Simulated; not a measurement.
# Ag2K2F8, r2SCAN: a self-consistent calculation at fixed positions

Program: an electronic-structure code (development build), plane waves with its own PAW datasets. The cell is a slab in vacuum. It was generated, and needn't be a real material.

## Input

Lengths are in Å, energies in eV and positions fractional. Keys for the starting density, mixing and convergence are left out.

```yaml
crystal:
  lattice:
    - [5.958487, 0.0, 0.0]
    - [-0.031438, -5.989347, 0.0]
    - [0.0, 0.0, 21.6594935]
  atoms:
    - { symbol: Ag, position: [0.070209, 0.549678, 0.39653136] }
    - { symbol: Ag, position: [0.544884, 0.054597, 0.39243762] }
    - { symbol: K, position: [0.591981, 0.557892, 0.52754685] }
    - { symbol: K, position: [0.042397, 0.091835, 0.5468437] }
    - { symbol: F, position: [0.707397, 0.242278, 0.60756238] }
    - { symbol: F, position: [0.875668, 0.73576, 0.59864286] }
    - { symbol: F, position: [0.378825, 0.867629, 0.59248037] }
    - { symbol: F, position: [0.229585, 0.405008, 0.60511082] }
    - { symbol: F, position: [0.700395, 0.879707, 0.46628597] }
    - { symbol: F, position: [0.889513, 0.419472, 0.46335473] }
    - { symbol: F, position: [0.396956, 0.231042, 0.45747505] }
    - { symbol: F, position: [0.229412, 0.739941, 0.45910473] }
kpoints:
  mp_grid: { grid: [3, 3, 1], shift: [0.5, 0.0, 0.0] }
magnetization:
  spin_polarized: false
scf:
  occupations: { method: fermi_dirac }
  lower_state_search: "off"
hamiltonian:
  pseudopotentials: { kind: paw }
  xc: r2scan
efield:
  axis: 3
  dipole_correction: true
basis:
  ecutwfc: 500
```

## Result

- Free energy: -24757.1316 eV per cell, -2063.0943 eV per atom (its zero depends on the PAW datasets)
- Energy extrapolated to zero smearing: -24756.7257 eV per cell
- Valence electrons: 112
- k-points at the start of the run: 5
- Spin: not polarised

Electrons near each atom are the smooth valence density's integral over a sphere (radii in Å: Ag 1.40, K 1.40, F 0.96). The spheres may overlap, only waves up to 11 Å⁻¹ are summed, and the values aren't ionic charges.

| Atom | Electrons |
|---|---|
| Ag 1 | 18.01 |
| Ag 2 | 17.93 |
| K 3 | 7.89 |
| K 4 | 7.84 |
| F 5 | 6.41 |
| F 6 | 6.42 |
| F 7 | 6.40 |
| F 8 | 6.40 |
| F 9 | 6.62 |
| F 10 | 6.68 |
| F 11 | 6.65 |
| F 12 | 6.63 |

Long-wave Fourier components of the smooth valence density, as its integral over the cell times exp(-iG·r), in electrons:

| h k l | d, Å | Re | Im |
|---|---|---|---|
| 0 0 1 | 21.660 | -96.4 | -8.90 |
| 0 0 2 | 10.830 | 56.7 | 14.3 |
| 0 0 3 | 7.220 | -9.47 | -14.7 |
| 0 1 0 | 5.989 | -2.78 | 0.68 |
| 1 0 0 | 5.958 | -2.45 | -0.46 |
| 0 1 1 | 5.773 | 2.99 | -1.69 |
| 0 1 -1 | 5.773 | 2.29 | -0.73 |
| 1 0 1 | 5.745 | -0.13 | 1.90 |
| 1 0 -1 | 5.745 | 4.14 | -1.80 |
| 0 0 4 | 5.415 | -26.7 | 11.5 |
| 0 1 2 | 5.241 | -2.69 | 2.43 |
| 0 1 -2 | 5.241 | -1.85 | 2.32 |
| 1 0 2 | 5.220 | 2.40 | -1.76 |
| 1 0 -2 | 5.220 | -4.42 | 3.97 |

This state isn't known to be the ground state.
